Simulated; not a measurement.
# Ge8Yb4Rh8, PBEsol: a self-consistent calculation at fixed positions

Program: an electronic-structure code (development build), plane waves with its own PAW datasets. The cell is strained, with displaced atoms. It was generated, and needn't be a real material.

## Input

Lengths are in Å, energies in eV and positions fractional. Keys for the starting density, mixing and convergence are left out.

```yaml
crystal:
  lattice:
    - [2.008054, 6.120541, 4.909997]
    - [8.324038, -0.18063, 0.100922]
    - [1.973335, 2.176511, -5.061044]
  atoms:
    - { symbol: Ge, position: [0.1826, 0.093332, 0.443304] }
    - { symbol: Ge, position: [0.177082, 0.59361, 0.433789] }
    - { symbol: Ge, position: [0.688433, 0.341329, 0.943148] }
    - { symbol: Ge, position: [0.693991, 0.847883, 0.941585] }
    - { symbol: Ge, position: [0.302444, 0.155399, 0.059485] }
    - { symbol: Ge, position: [0.317638, 0.659229, 0.0621] }
    - { symbol: Ge, position: [0.814999, 0.403065, 0.567071] }
    - { symbol: Ge, position: [0.805262, 0.911868, 0.544565] }
    - { symbol: Yb, position: [0.995193, 0.004026, 0.000497] }
    - { symbol: Yb, position: [0.993651, 0.505628, 0.99906] }
    - { symbol: Yb, position: [0.487886, 0.250808, 0.499942] }
    - { symbol: Yb, position: [0.49378, 0.754566, 0.504156] }
    - { symbol: Rh, position: [0.373617, 0.438504, 0.87549] }
    - { symbol: Rh, position: [0.365869, 0.940375, 0.864246] }
    - { symbol: Rh, position: [0.877829, 0.185545, 0.379882] }
    - { symbol: Rh, position: [0.872756, 0.691904, 0.365838] }
    - { symbol: Rh, position: [0.128022, 0.310939, 0.625152] }
    - { symbol: Rh, position: [0.126464, 0.819879, 0.620977] }
    - { symbol: Rh, position: [0.623671, 0.065663, 0.118966] }
    - { symbol: Rh, position: [0.624135, 0.56551, 0.114329] }
kpoints:
  mp_grid: { grid: [3, 3, 4], shift: [0.0, 0.5, 0.5] }
magnetization:
  spin_polarized: false
scf:
  occupations: { method: fermi_dirac }
  lower_state_search: "off"
hamiltonian:
  pseudopotentials: { kind: paw }
  xc: pbesol
basis:
  ecutwfc: 420
```

## Result

- Free energy: -139460.5092 eV per cell, -6973.0255 eV per atom (its zero depends on the PAW datasets)
- Energy extrapolated to zero smearing: -139460.1845 eV per cell
- Valence electrons: 344
- k-points at the start of the run: 18
- Spin: not polarised

Electrons near each atom are the smooth valence density's integral over a sphere (radii in Å: Ge 1.40, Yb 1.40, Rh 1.40). The spheres may overlap, only waves up to 11 Å⁻¹ are summed, and the values aren't ionic charges.

| Atom | Electrons |
|---|---|
| Ge 1 | 13.63 |
| Ge 2 | 13.44 |
| Ge 3 | 13.46 |
| Ge 4 | 13.42 |
| Ge 5 | 13.38 |
| Ge 6 | 13.44 |
| Ge 7 | 13.36 |
| Ge 8 | 13.45 |
| Yb 9 | 22.03 |
| Yb 10 | 22.01 |
| Yb 11 | 22.01 |
| Yb 12 | 22.01 |
| Rh 13 | 16.45 |
| Rh 14 | 16.51 |
| Rh 15 | 16.53 |
| Rh 16 | 16.53 |
| Rh 17 | 16.54 |
| Rh 18 | 16.50 |
| Rh 19 | 16.51 |
| Rh 20 | 16.48 |

Long-wave Fourier components of the smooth valence density, as its integral over the cell times exp(-iG·r), in electrons:

| h k l | d, Å | Re | Im |
|---|---|---|---|
| 1 0 0 | 7.603 | 2.11 | -1.49 |
| 0 1 0 | 7.505 | 3.10 | -0.80 |
| 1 1 0 | 6.428 | -0.47 | -1.31 |
| 0 1 1 | 5.420 | -0.91 | 0.93 |
| 0 0 1 | 5.362 | 0.45 | 0.57 |
| 1 0 -1 | 5.030 | -34.6 | 6.76 |
| 1 -1 0 | 4.668 | 2.04 | 0.12 |
| 1 -1 -1 | 4.489 | 0.12 | -0.27 |
| 1 1 1 | 4.341 | 5.39 | 0.86 |
| 1 0 1 | 3.933 | 14.8 | 2.14 |
| 1 1 -1 | 3.925 | -2.07 | -0.60 |
| 2 1 0 | 3.915 | -3.08 | -0.99 |
| 1 2 0 | 3.874 | 14.9 | -0.42 |
| 0 2 1 | 3.812 | 13.1 | -3.60 |

This state isn't known to be the ground state.
